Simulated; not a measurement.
# Au4In2Yb2, PBE with spin-orbit coupling: a self-consistent calculation at fixed positions

Program: an electronic-structure code (development build), plane waves with its own PAW datasets. The cell matches entry 1510437 of the Crystallography Open Database, at 1.008 times its volume per atom.

## Input

Lengths are in Å, energies in eV and positions fractional. Keys for the starting density, mixing and convergence are left out.

```yaml
crystal:
  lattice:
    - [3.4389608, 6.8779216, 3.4389608]
    - [3.4389608, 0.0, 3.4389608]
    - [-3.4389608, 0.0, 3.4389608]
  atoms:
    - { symbol: Au, position: [0.25, 0.25, 0.0] }
    - { symbol: Au, position: [0.75, 0.25, 0.5] }
    - { symbol: Au, position: [0.25, 0.75, 0.5] }
    - { symbol: Au, position: [0.75, 0.75, 0.0] }
    - { symbol: In, position: [0.0, 0.0, 0.0] }
    - { symbol: In, position: [0.5, 0.0, 0.5] }
    - { symbol: Yb, position: [0.0, 0.5, 0.5], spin: 1, spin_axis: [0.40825, 0.8165, 0.40825] }
    - { symbol: Yb, position: [0.5, 0.5, 0.0], spin: 1, spin_axis: [0.40825, 0.8165, 0.40825] }
kpoints:
  mp_grid: { grid: [3, 5, 4], shift: [0.5, 0.0, 0.0] }
magnetization:
  noncollinear: true
  spin_orbit: true
scf:
  occupations: { method: fermi_dirac }
hamiltonian:
  pseudopotentials: { kind: paw_fr }
  xc: pbe
basis:
  ecutwfc: 420
```

## Result

- Free energy: -91573.8081 eV per cell, -11446.7260 eV per atom (its zero depends on the PAW datasets)
- Energy extrapolated to zero smearing: -91573.6330 eV per cell
- Valence electrons: 150
- k-points at the start of the run: 24
- Spin: spinor wavefunctions, with every site's spin moment under 0.01 μB

Electrons near each atom are the smooth valence density's integral over a sphere (radii in Å: Au 1.40, In 1.40, Yb 1.40). The spheres may overlap, only waves up to 11 Å⁻¹ are summed, and the values aren't ionic charges.

| Atom | Electrons |
|---|---|
| Au 1 | 17.89 |
| Au 2 | 17.89 |
| Au 3 | 17.89 |
| Au 4 | 17.89 |
| In 5 | 11.48 |
| In 6 | 11.48 |
| Yb 7 | 22.09 |
| Yb 8 | 22.09 |

Long-wave Fourier components of the smooth valence density, as the integral over the cell of the density times exp(-iG·r), in electrons:

| h k l | d, Å | Re | Im |
|---|---|---|---|
| 0 1 0 | 3.971 | -19.2 | 0.00 |
| 1 0 1 | 3.971 | -19.2 | 0.00 |
| 1 0 -1 | 3.971 | -19.2 | 0.00 |
| 2 1 0 | 3.971 | -19.2 | 0.00 |
| 1 1 1 | 3.439 | -0.07 | 0.00 |
| 2 0 0 | 3.439 | -0.06 | 0.00 |
| 1 1 -1 | 3.439 | -0.07 | 0.00 |
| 0 0 2 | 2.432 | 77.9 | 0.00 |
| 1 -1 1 | 2.432 | 77.9 | 0.00 |
| 1 -1 -1 | 2.432 | 77.9 | 0.00 |
| 2 2 0 | 2.432 | 77.9 | 0.00 |
| 3 1 1 | 2.432 | 77.9 | 0.00 |
| 3 1 -1 | 2.432 | 77.9 | 0.00 |
| 0 1 2 | 2.074 | -14.7 | 0.00 |

This state isn't known to be the ground state.
